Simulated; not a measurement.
# Ag2Br2N2H6S, PBE: a self-consistent calculation at fixed positions

Program: an electronic-structure code (development build), plane waves with its own PAW datasets. The cell is a crystal's, with a point defect. It was generated, and needn't be a real material.

## Input

Lengths are in Å, energies in eV and positions fractional. Keys for the starting density, mixing and convergence are left out.

```yaml
crystal:
  lattice:
    - [4.348482, -0.031726, 0.099493]
    - [-0.044437, 6.223456, 0.021903]
    - [-0.762134, 0.031701, 7.257971]
  atoms:
    - { symbol: Ag, position: [0.673569, 0.244739, 0.032998] }
    - { symbol: Ag, position: [0.33834, 0.745493, 0.967395] }
    - { symbol: Br, position: [0.040944, 0.247773, 0.765497] }
    - { symbol: Br, position: [0.953046, 0.748163, 0.233797] }
    - { symbol: "N", position: [0.457464, 0.248985, 0.313499] }
    - { symbol: "N", position: [0.542925, 0.74975, 0.690711] }
    - { symbol: H, position: [0.641796, 0.252366, 0.437404] }
    - { symbol: H, position: [0.366176, 0.751537, 0.561806] }
    - { symbol: H, position: [0.332911, 0.3998, 0.314637] }
    - { symbol: H, position: [0.667256, 0.900246, 0.681386] }
    - { symbol: H, position: [0.660785, 0.604353, 0.686919] }
    - { symbol: H, position: [0.333176, 0.102092, 0.310659] }
    - { symbol: S, position: [0.914841, 0.43207, 0.461495] }
kpoints:
  mp_grid: { grid: [4, 3, 3], shift: [0.0, 0.0, 0.5] }
magnetization:
  spin_polarized: false
scf:
  occupations: { method: fermi_dirac }
  lower_state_search: "off"
hamiltonian:
  pseudopotentials: { kind: paw }
  xc: pbe
basis:
  ecutwfc: 420
```

## Result

- Free energy: -22512.4173 eV per cell, -1731.7244 eV per atom (its zero depends on the PAW datasets)
- Energy extrapolated to zero smearing: -22512.3909 eV per cell
- Valence electrons: 74
- k-points at the start of the run: 19
- Spin: not polarised

Electrons near each atom are the smooth valence density's integral over a sphere (radii in Å: Ag 1.40, Br 1.40, N 1.02, H 0.66, S 1.32). The spheres may overlap, only waves up to 11 Å⁻¹ are summed, and the values aren't ionic charges.

| Atom | Electrons |
|---|---|
| Ag 1 | 17.89 |
| Ag 2 | 17.89 |
| Br 3 | 6.03 |
| Br 4 | 6.02 |
| N 5 | 5.25 |
| N 6 | 5.23 |
| H 7 | 0.82 |
| H 8 | 0.72 |
| H 9 | 0.83 |
| H 10 | 0.84 |
| H 11 | 0.89 |
| H 12 | 0.89 |
| S 13 | 5.28 |

Long-wave Fourier components of the smooth valence density, as its integral over the cell times exp(-iG·r), in electrons:

| h k l | d, Å | Re | Im |
|---|---|---|---|
| 0 0 1 | 7.273 | 23.9 | -1.30 |
| 0 1 0 | 6.223 | -4.44 | -2.07 |
| 0 1 1 | 4.746 | -3.58 | 2.69 |
| 0 1 -1 | 4.711 | 11.5 | 1.09 |
| 1 0 0 | 4.335 | -13.4 | 2.79 |
| 1 0 -1 | 3.865 | -16.5 | -0.32 |
| 0 0 2 | 3.637 | 15.3 | 1.64 |
| 1 0 1 | 3.597 | -7.78 | -2.02 |
| 1 -1 0 | 3.580 | -23.4 | 1.35 |
| 1 1 0 | 3.534 | 18.0 | -2.88 |
| 1 -1 -1 | 3.307 | -3.59 | 1.00 |
| 1 1 -1 | 3.260 | 8.70 | 1.54 |
| 0 1 2 | 3.150 | -4.18 | -2.54 |
| 0 1 -2 | 3.130 | -0.66 | 0.38 |

This state isn't known to be the ground state.
